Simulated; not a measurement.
# F6PdHg, a composed functional: a self-consistent calculation at fixed positions

Program: an electronic-structure code (development build), plane waves with its own PAW datasets. The cell is a known structure type with other elements put in, then strained and with its atoms displaced. It was generated, and needn't be a real material.

## Input

Lengths are in Å, energies in eV and positions fractional. Keys for the starting density, mixing and convergence are left out.

```yaml
crystal:
  lattice:
    - [2.630015, 4.586742, 0.037971]
    - [-2.630159, 4.586826, 0.052467]
    - [-0.013315, -3.00972, 4.815878]
  atoms:
    - { symbol: F, position: [0.23189, 0.675792, 0.748191] }
    - { symbol: F, position: [0.962528, 0.198476, 0.727874] }
    - { symbol: F, position: [0.614961, 0.941057, 0.803952] }
    - { symbol: F, position: [0.777661, 0.334629, 0.193064] }
    - { symbol: F, position: [0.065436, 0.742595, 0.22617] }
    - { symbol: F, position: [0.400315, 0.102551, 0.268389] }
    - { symbol: Pd, position: [0.986397, 0.998263, 0.998619] }
    - { symbol: Hg, position: [0.510363, 0.53676, 0.494521] }
kpoints:
  mp_grid: { grid: [4, 4, 4], shift: [0.5, 0.0, 0.5] }
magnetization:
  spin_polarized: false
scf:
  occupations: { method: fermi_dirac, width: 0.0502 }
  lower_state_search: "off"
hamiltonian:
  pseudopotentials: { kind: paw }
  xc: { exchange: r2scan, correlation: pbe }
basis:
  ecutwfc: 500
```

## Result

- Free energy: -25662.9622 eV per cell, -3207.8703 eV per atom (its zero depends on the PAW datasets)
- Energy extrapolated to zero smearing: -25662.9622 eV per cell
- Valence electrons: 80
- k-points at the start of the run: 32
- Spin: not polarised

Electrons near each atom are the smooth valence density's integral over a sphere (radii in Å: F 0.96, Pd 1.40, Hg 1.40). The spheres may overlap, only waves up to 11 Å⁻¹ are summed, and the values aren't ionic charges.

| Atom | Electrons |
|---|---|
| F 1 | 6.75 |
| F 2 | 6.62 |
| F 3 | 6.74 |
| F 4 | 6.86 |
| F 5 | 6.67 |
| F 6 | 6.64 |
| Pd 7 | 17.91 |
| Hg 8 | 18.37 |

Long-wave Fourier components of the smooth valence density, as its integral over the cell times exp(-iG·r), in electrons:

| h k l | d, Å | Re | Im |
|---|---|---|---|
| 0 0 1 | 4.845 | 2.03 | -0.32 |
| 0 1 0 | 4.372 | 5.46 | 2.70 |
| 1 0 0 | 4.360 | 2.29 | 1.49 |
| 1 1 -1 | 4.349 | -2.42 | 4.45 |
| 1 1 0 | 3.914 | 30.6 | -0.86 |
| 1 0 -1 | 3.856 | 26.6 | 2.19 |
| 0 1 -1 | 3.839 | 31.5 | -5.61 |
| 0 1 1 | 2.863 | 18.8 | 1.16 |
| 1 0 1 | 2.850 | 22.7 | 4.16 |
| 1 1 -2 | 2.821 | 21.9 | 2.75 |
| 2 1 -1 | 2.643 | 1.00 | -0.02 |
| 1 2 -1 | 2.643 | 12.0 | -6.07 |
| 1 -1 0 | 2.630 | 6.06 | 2.73 |
| 1 1 1 | 2.478 | 0.96 | 6.35 |

This state isn't known to be the ground state.
